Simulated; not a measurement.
# AgO2Cu, RPBE: a self-consistent calculation at fixed positions

Program: an electronic-structure code (development build), plane waves with its own PAW datasets. The cell is strained, with displaced atoms. It was generated, and needn't be a real material.

## Input

Lengths are in Å, energies in eV and positions fractional. Keys for the starting density, mixing and convergence are left out.

```yaml
crystal:
  lattice:
    - [3.040269, -0.022251, -0.012832]
    - [-1.539405, 2.642146, 0.032728]
    - [-1.552721, 0.950078, 6.200492]
  atoms:
    - { symbol: Ag, position: [0.044166, 0.076811, 0.000799] }
    - { symbol: O, position: [0.071407, 0.8431, 0.327987] }
    - { symbol: O, position: [0.807374, 0.00392, 0.686855] }
    - { symbol: Cu, position: [0.513546, 0.501714, 0.527995] }
kpoints:
  mp_grid: { grid: [7, 7, 3], shift: [0.0, 0.5, 0.0] }
magnetization:
  spin_polarized: false
scf:
  occupations: { method: gaussian, width: 0.027 }
hamiltonian:
  pseudopotentials: { kind: paw }
  xc: rpbe
basis:
  ecutwfc: 420
```

## Result

- Free energy: -15362.7587 eV per cell, -3840.6897 eV per atom (its zero depends on the PAW datasets)
- Energy extrapolated to zero smearing: -15362.7575 eV per cell
- Valence electrons: 50
- k-points at the start of the run: 74
- Spin: not polarised

Electrons near each atom are the smooth valence density's integral over a sphere (radii in Å: Ag 1.40, O 0.95, Cu 1.40). The spheres may overlap, only waves up to 11 Å⁻¹ are summed, and the values aren't ionic charges.

| Atom | Electrons |
|---|---|
| Ag 1 | 18.19 |
| O 2 | 5.54 |
| O 3 | 5.67 |
| Cu 4 | 19.01 |

Long-wave Fourier components of the smooth valence density, as the integral over the cell of the density times exp(-iG·r), in electrons:

| h k l | d, Å | Re | Im |
|---|---|---|---|
| 0 0 1 | 6.184 | -5.11 | 3.19 |
| 0 0 2 | 3.092 | 20.9 | -4.62 |
| 1 -1 -1 | 2.629 | 3.84 | 0.63 |
| 0 1 0 | 2.597 | 2.65 | -1.84 |
| 1 0 0 | 2.591 | 2.33 | 0.09 |
| 0 1 1 | 2.544 | 23.2 | -7.36 |
| 1 -1 0 | 2.535 | 25.8 | 1.08 |
| 1 0 -1 | 2.516 | 26.2 | -0.53 |
| 1 -1 -2 | 2.317 | 15.5 | 5.63 |
| 1 0 1 | 2.281 | 15.2 | -8.17 |
| 0 1 -1 | 2.269 | 16.1 | -5.33 |
| 0 1 2 | 2.166 | -8.73 | -2.43 |
| 1 -1 1 | 2.139 | -8.86 | 5.70 |
| 1 0 -2 | 2.135 | -8.41 | -8.49 |

This state isn't known to be the ground state.
